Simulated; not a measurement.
# MnBa2TeO6, a composed functional +U: a self-consistent calculation at fixed positions

Program: an electronic-structure code (development build), plane waves with its own PAW datasets. The cell matches entry 2002143 of the Crystallography Open Database, at 1.006 times its volume per atom.

## Input

Lengths are in Å, energies in eV and positions fractional. Keys for the starting density, mixing and convergence are left out.

```yaml
crystal:
  lattice:
    - [2.91438, 1.682615, 4.757598]
    - [-2.91438, 1.682615, 4.757598]
    - [0.0, -3.365239, 4.757598]
  atoms:
    - { symbol: Mn, position: [0.0, 0.0, 0.0] }
    - { symbol: Ba, position: [0.25004, 0.25004, 0.25004] }
    - { symbol: Ba, position: [0.74996, 0.74996, 0.74996] }
    - { symbol: Te, position: [0.5, 0.5, 0.5] }
    - { symbol: O, position: [0.7347, 0.7347, 0.2654] }
    - { symbol: O, position: [0.2654, 0.7347, 0.7347] }
    - { symbol: O, position: [0.7347, 0.2654, 0.7347] }
    - { symbol: O, position: [0.7346, 0.2653, 0.2653] }
    - { symbol: O, position: [0.2653, 0.2653, 0.7346] }
    - { symbol: O, position: [0.2653, 0.7346, 0.2653] }
kpoints:
  mp_grid: { grid: [4, 4, 4], shift: [0.0, 0.0, 0.0] }
magnetization:
  spin_polarized: false
scf:
  occupations: { method: fermi_dirac }
  lower_state_search: "off"
hamiltonian:
  pseudopotentials: { kind: paw }
  xc: { exchange: { pbe: 0.31, slater: 0.69 }, correlation: pbe }
  hubbard: { projectors: atomic, sites: [{ species: Mn, l: d, u_eff: 5.65 }] }
total_charge: -2
basis:
  ecutwfc: 420
```

## Result

- Free energy: -25546.4439 eV per cell, -2554.6444 eV per atom (its zero depends on the PAW datasets)
- Energy extrapolated to zero smearing: -25546.3969 eV per cell
- Valence electrons: 89
- k-points at the start of the run: 13
- Spin: not polarised

Electrons near each atom are the smooth valence density's integral over a sphere (radii in Å: Mn 1.40, Ba 1.40, Te 1.40, O 0.95). The spheres may overlap, only waves up to 11 Å⁻¹ are summed, and the values aren't ionic charges.

| Atom | Electrons |
|---|---|
| Mn 1 | 14.68 |
| Ba 2 | 7.46 |
| Ba 3 | 7.46 |
| Te 4 | 15.62 |
| O 5 | 5.73 |
| O 6 | 5.73 |
| O 7 | 5.73 |
| O 8 | 5.73 |
| O 9 | 5.73 |
| O 10 | 5.73 |

Eigenvalues of the Hubbard occupation matrices (for one spin):

- Mn 1 3d: 0.15 0.15 0.97 0.97 0.97

Long-wave Fourier components of the smooth valence density, as its integral over the cell times exp(-iG·r), in electrons:

| h k l | d, Å | Re | Im |
|---|---|---|---|
| 0 1 0 | 4.759 | -2.61 | 0.00 |
| 1 0 0 | 4.759 | -2.61 | 0.00 |
| 0 0 1 | 4.759 | -2.61 | 0.00 |
| 1 1 1 | 4.758 | -2.57 | 0.00 |
| 0 1 1 | 4.121 | 23.6 | 0.00 |
| 1 1 0 | 4.121 | 23.6 | 0.00 |
| 1 0 1 | 4.121 | 23.6 | 0.00 |
| 0 1 -1 | 2.914 | 17.2 | 0.00 |
| 1 0 -1 | 2.914 | 17.2 | 0.00 |
| 1 -1 0 | 2.914 | 17.2 | 0.00 |
| 1 2 1 | 2.914 | 17.2 | 0.00 |
| 1 1 2 | 2.914 | 17.2 | 0.00 |
| 2 1 1 | 2.914 | 17.2 | 0.00 |
| 1 1 -1 | 2.485 | 2.21 | 0.00 |

This state isn't known to be the ground state.
